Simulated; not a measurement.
# Ga2PtLi, a composed functional: a self-consistent calculation at fixed positions

Program: an electronic-structure code (development build), plane waves with its own PAW datasets. The cell is a known structure type with other elements put in, at an estimated volume, with no exact symmetry. It was generated, and needn't be a real material.

## Input

Lengths are in Å, energies in eV and positions fractional. Keys for the starting density, mixing and convergence are left out.

```yaml
crystal:
  lattice:
    - [0.00198111, 3.09568499, 3.09885437]
    - [3.09267378, 0.00713161, 3.09370388]
    - [3.09560492, 3.09346464, 0.00420146]
  atoms:
    - { symbol: Ga, position: [0.219699, 0.273539, 0.263988] }
    - { symbol: Ga, position: [0.73739, 0.735136, 0.771529] }
    - { symbol: Pt, position: [0.538907, 0.540264, 0.438827] }
    - { symbol: Li, position: [0.044358, 0.978662, 0.031631] }
kpoints:
  mp_grid: { grid: [3, 3, 3], shift: [0, 0, 0] }
magnetization:
  spin_polarized: false
scf:
  occupations: { method: methfessel_paxton, width: 0.2313 }
hamiltonian:
  pseudopotentials: { kind: paw }
  xc:
    exchange: pbe
    correlation: pbe
    exx: { coeff: 0.432, omega: 0.106 }
basis:
  ecutwfc: 420
```

## Result

The hybrid ran on the mesh above. Its free energy and density were then corrected to a 5×5×5 mesh, by adding the change that a PBE run showed between the two meshes.

- Free energy: -20301.9197 eV per cell, -5075.4799 eV per atom (its zero depends on the PAW datasets)
- Valence electrons: 47
- k-points at the start of the run: 14
- Spin: not polarised

Electrons near each atom are the smooth valence density's integral over a sphere (radii in Å: Ga 1.40, Pt 1.40, Li 1.40). The spheres may overlap, only waves up to 11 Å⁻¹ are summed, and the values aren't ionic charges.

| Atom | Electrons |
|---|---|
| Ga 1 | 12.16 |
| Ga 2 | 12.18 |
| Pt 3 | 17.25 |
| Li 4 | 3.05 |

Long-wave Fourier components of the smooth valence density, as its integral over the cell times exp(-iG·r), in electrons:

| h k l | d, Å | Re | Im |
|---|---|---|---|
| 1 1 1 | 3.576 | -9.76 | 0.72 |
| 1 0 0 | 3.573 | -9.16 | 2.65 |
| 0 0 1 | 3.570 | -9.17 | -5.24 |
| 0 1 0 | 3.565 | -12.5 | 3.52 |
| 1 1 0 | 3.094 | -6.57 | -7.64 |
| 0 1 1 | 3.093 | -5.14 | 3.91 |
| 1 0 1 | 3.091 | -5.60 | 0.24 |
| 2 1 1 | 2.190 | 22.8 | -1.52 |
| 1 1 2 | 2.188 | 23.1 | -0.55 |
| 1 0 -1 | 2.188 | 21.8 | -0.80 |
| 1 2 1 | 2.187 | 23.0 | -3.37 |
| 1 -1 0 | 2.185 | 23.1 | 1.79 |
| 0 1 -1 | 2.183 | 21.9 | -2.59 |
| 2 2 1 | 1.867 | -4.65 | 2.42 |

This state isn't known to be the ground state.
